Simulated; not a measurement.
# In6Ga6, r2SCAN: a self-consistent calculation at fixed positions

Program: an electronic-structure code (development build), plane waves with its own PAW datasets. The cell is a known structure type with other elements put in, at an estimated volume. It was generated, and needn't be a real material.

## Input

Lengths are in Å, energies in eV and positions fractional. Keys for the starting density, mixing and convergence are left out.

```yaml
crystal:
  lattice:
    - [0.0, 3.833088, 0.0]
    - [8.181391, -1.916544, 0.0]
    - [-2.451926, 0.0, -9.521402]
  atoms:
    - { symbol: In, position: [0.45971, 0.91942, 0.17264] }
    - { symbol: In, position: [0.54029, 0.08058, 0.82736] }
    - { symbol: In, position: [0.15659, 0.31318, 0.55126] }
    - { symbol: In, position: [0.84341, 0.68682, 0.44874] }
    - { symbol: Ga, position: [0.75885, 0.5177, 0.1994] }
    - { symbol: Ga, position: [0.24115, 0.4823, 0.8006] }
    - { symbol: Ga, position: [0.43676, 0.87352, 0.4173] }
    - { symbol: Ga, position: [0.56324, 0.12648, 0.5827] }
    - { symbol: In, position: [0.15828, 0.31656, 0.17774] }
    - { symbol: In, position: [0.84172, 0.68344, 0.82226] }
    - { symbol: Ga, position: [0.86261, 0.72522, 0.0809] }
    - { symbol: Ga, position: [0.13739, 0.27478, 0.9191] }
kpoints:
  mp_grid: { grid: [5, 3, 2], shift: [0.0, 0.5, 0.0] }
magnetization:
  spin_polarized: false
scf:
  occupations: { method: fermi_dirac }
  lower_state_search: "off"
hamiltonian:
  pseudopotentials: { kind: paw }
  xc: r2scan
basis:
  ecutwfc: 500
```

## Result

- Free energy: -56405.5880 eV per cell, -4700.4657 eV per atom (its zero depends on the PAW datasets)
- Energy extrapolated to zero smearing: -56405.4827 eV per cell
- Valence electrons: 156
- k-points at the start of the run: 16
- Spin: not polarised

Electrons near each atom are the smooth valence density's integral over a sphere (radii in Å: In 1.40, Ga 1.40). The spheres may overlap, only waves up to 11 Å⁻¹ are summed, and the values aren't ionic charges.

| Atom | Electrons |
|---|---|
| In 1 | 11.58 |
| In 2 | 11.58 |
| In 3 | 11.57 |
| In 4 | 11.57 |
| Ga 5 | 12.35 |
| Ga 6 | 12.35 |
| Ga 7 | 12.32 |
| Ga 8 | 12.32 |
| In 9 | 11.60 |
| In 10 | 11.60 |
| Ga 11 | 12.33 |
| Ga 12 | 12.33 |

Long-wave Fourier components of the smooth valence density, as its integral over the cell times exp(-iG·r), in electrons:

| h k l | d, Å | Re | Im |
|---|---|---|---|
| 0 0 1 | 9.521 | 6.86 | 0.00 |
| 0 1 0 | 7.923 | -8.99 | 0.00 |
| 0 1 -1 | 7.010 | -31.7 | 0.00 |
| 0 1 1 | 5.458 | 7.98 | 0.00 |
| 0 0 2 | 4.761 | -2.66 | 0.00 |
| 0 1 -2 | 4.621 | 23.6 | 0.00 |
| 0 2 -1 | 4.031 | -24.3 | 0.00 |
| 0 2 0 | 3.962 | -15.5 | 0.00 |
| 1 0 0 | 3.726 | -2.02 | 0.00 |
| 1 -1 0 | 3.726 | -2.02 | 0.00 |
| 0 1 2 | 3.694 | 2.37 | 0.00 |
| 1 0 -1 | 3.541 | 4.67 | 0.00 |
| 1 -1 1 | 3.541 | 4.67 | 0.00 |
| 0 2 -2 | 3.505 | -37.8 | 0.00 |

This state isn't known to be the ground state.
